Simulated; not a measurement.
# Ge4Cu2Rh4, r2SCAN: a self-consistent calculation at fixed positions

Program: an electronic-structure code (development build), plane waves with its own PAW datasets. The cell is a known structure type with other elements put in, then strained and with its atoms displaced. It was generated, and needn't be a real material.

## Input

Lengths are in Å, energies in eV and positions fractional. Keys for the starting density, mixing and convergence are left out.

```yaml
crystal:
  lattice:
    - [5.058233, -0.00763, 0.142991]
    - [-0.006085, 4.053224, -0.032135]
    - [0.194667, -0.054856, 6.957179]
  atoms:
    - { symbol: Ge, position: [0.266128, 0.483306, 0.814489] }
    - { symbol: Ge, position: [0.750919, 0.529326, 0.188485] }
    - { symbol: Cu, position: [0.991601, 0.011005, 0.007326] }
    - { symbol: Cu, position: [0.481523, 0.999682, 0.004082] }
    - { symbol: Rh, position: [0.242365, 0.470102, 0.143562] }
    - { symbol: Rh, position: [0.761207, 0.517725, 0.832394] }
    - { symbol: Rh, position: [0.000946, 0.544788, 0.491641] }
    - { symbol: Rh, position: [0.529502, 0.493431, 0.495813] }
    - { symbol: Ge, position: [0.283566, 0.019729, 0.378513] }
    - { symbol: Ge, position: [0.744386, 0.975074, 0.625413] }
kpoints:
  mp_grid: { grid: [4, 5, 3], shift: [0.0, 0.5, 0.5] }
magnetization:
  spin_polarized: false
scf:
  occupations: { method: fermi_dirac }
  lower_state_search: "off"
hamiltonian:
  pseudopotentials: { kind: paw }
  xc: r2scan
basis:
  ecutwfc: 500
```

## Result

- Free energy: -56136.9457 eV per cell, -5613.6946 eV per atom (its zero depends on the PAW datasets)
- Energy extrapolated to zero smearing: -56136.8736 eV per cell
- Valence electrons: 162
- k-points at the start of the run: 31
- Spin: not polarised

Electrons near each atom are the smooth valence density's integral over a sphere (radii in Å: Ge 1.40, Cu 1.40, Rh 1.40). The spheres may overlap, only waves up to 11 Å⁻¹ are summed, and the values aren't ionic charges.

| Atom | Electrons |
|---|---|
| Ge 1 | 13.29 |
| Ge 2 | 13.31 |
| Cu 3 | 18.76 |
| Cu 4 | 18.82 |
| Rh 5 | 16.77 |
| Rh 6 | 16.67 |
| Rh 7 | 16.81 |
| Rh 8 | 16.90 |
| Ge 9 | 13.18 |
| Ge 10 | 13.38 |

Long-wave Fourier components of the smooth valence density, as its integral over the cell times exp(-iG·r), in electrons:

| h k l | d, Å | Re | Im |
|---|---|---|---|
| 0 0 1 | 6.948 | 13.8 | -1.08 |
| 1 0 0 | 5.052 | -2.01 | 1.78 |
| 1 0 1 | 4.200 | -14.5 | -5.40 |
| 0 1 0 | 4.053 | -19.0 | 2.27 |
| 1 0 -1 | 3.981 | 18.5 | -5.00 |
| 0 1 -1 | 3.525 | 20.7 | -3.40 |
| 0 1 1 | 3.477 | 16.4 | -5.76 |
| 0 0 2 | 3.474 | 31.7 | -1.43 |
| 1 -1 0 | 3.165 | 6.34 | -5.68 |
| 1 1 0 | 3.158 | -11.3 | 0.04 |
| 1 0 2 | 2.941 | 13.0 | -5.06 |
| 1 -1 1 | 2.933 | -11.2 | 7.81 |
| 1 1 1 | 2.900 | -13.0 | 0.66 |
| 1 1 -1 | 2.850 | 13.2 | -4.75 |

This state isn't known to be the ground state.
